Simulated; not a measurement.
# Zn3Sn, revPBE: a self-consistent calculation at fixed positions

Program: an electronic-structure code (development build), plane waves with its own PAW datasets. The cell is a known structure type with other elements put in, then strained and with its atoms displaced. It was generated, and needn't be a real material.

## Input

Lengths are in Å, energies in eV and positions fractional. Keys for the starting density, mixing and convergence are left out.

```yaml
crystal:
  lattice:
    - [-0.006051, 3.403655, 3.432864]
    - [3.434135, -0.004581, 3.431394]
    - [3.428513, 3.396563, 0.001041]
  atoms:
    - { symbol: Zn, position: [0.31002, 0.192426, 0.228483] }
    - { symbol: Zn, position: [0.769537, 0.726455, 0.792382] }
    - { symbol: Sn, position: [0.945451, 0.014212, 0.010014] }
    - { symbol: Zn, position: [0.473084, 0.484374, 0.510962] }
kpoints:
  mp_grid: { grid: [5, 5, 5], shift: [0.0, 0.0, 0.0] }
magnetization:
  spin_polarized: false
scf:
  occupations: { method: fermi_dirac }
  lower_state_search: "off"
hamiltonian:
  pseudopotentials: { kind: paw }
  xc: revpbe
basis:
  ecutwfc: 420
```

## Result

- Free energy: -15998.1046 eV per cell, -3999.5261 eV per atom (its zero depends on the PAW datasets)
- Energy extrapolated to zero smearing: -15998.0834 eV per cell
- Valence electrons: 50
- k-points at the start of the run: 63
- Spin: not polarised

Electrons near each atom are the smooth valence density's integral over a sphere (radii in Å: Zn 1.40, Sn 1.40). The spheres may overlap, only waves up to 11 Å⁻¹ are summed, and the values aren't ionic charges.

| Atom | Electrons |
|---|---|
| Zn 1 | 11.13 |
| Zn 2 | 11.10 |
| Sn 3 | 12.27 |
| Zn 4 | 11.00 |

Long-wave Fourier components of the smooth valence density, as its integral over the cell times exp(-iG·r), in electrons:

| h k l | d, Å | Re | Im |
|---|---|---|---|
| 1 0 0 | 3.958 | -2.44 | 2.34 |
| 0 1 0 | 3.956 | 2.35 | -1.31 |
| 1 1 1 | 3.949 | -3.06 | 0.20 |
| 0 0 1 | 3.947 | 4.18 | -0.21 |
| 0 1 1 | 3.434 | 1.09 | -4.36 |
| 1 1 0 | 3.432 | -0.56 | 4.58 |
| 1 0 1 | 3.402 | 0.56 | 8.98 |
| 1 0 -1 | 2.428 | 26.9 | 1.76 |
| 1 2 1 | 2.427 | 27.4 | 5.54 |
| 1 -1 0 | 2.421 | 25.8 | -3.67 |
| 2 1 1 | 2.417 | 26.4 | 1.45 |
| 0 1 -1 | 2.415 | 27.7 | 5.66 |
| 1 1 2 | 2.413 | 27.3 | 0.06 |
| 1 -1 -1 | 2.071 | 3.31 | -0.72 |

This state isn't known to be the ground state.
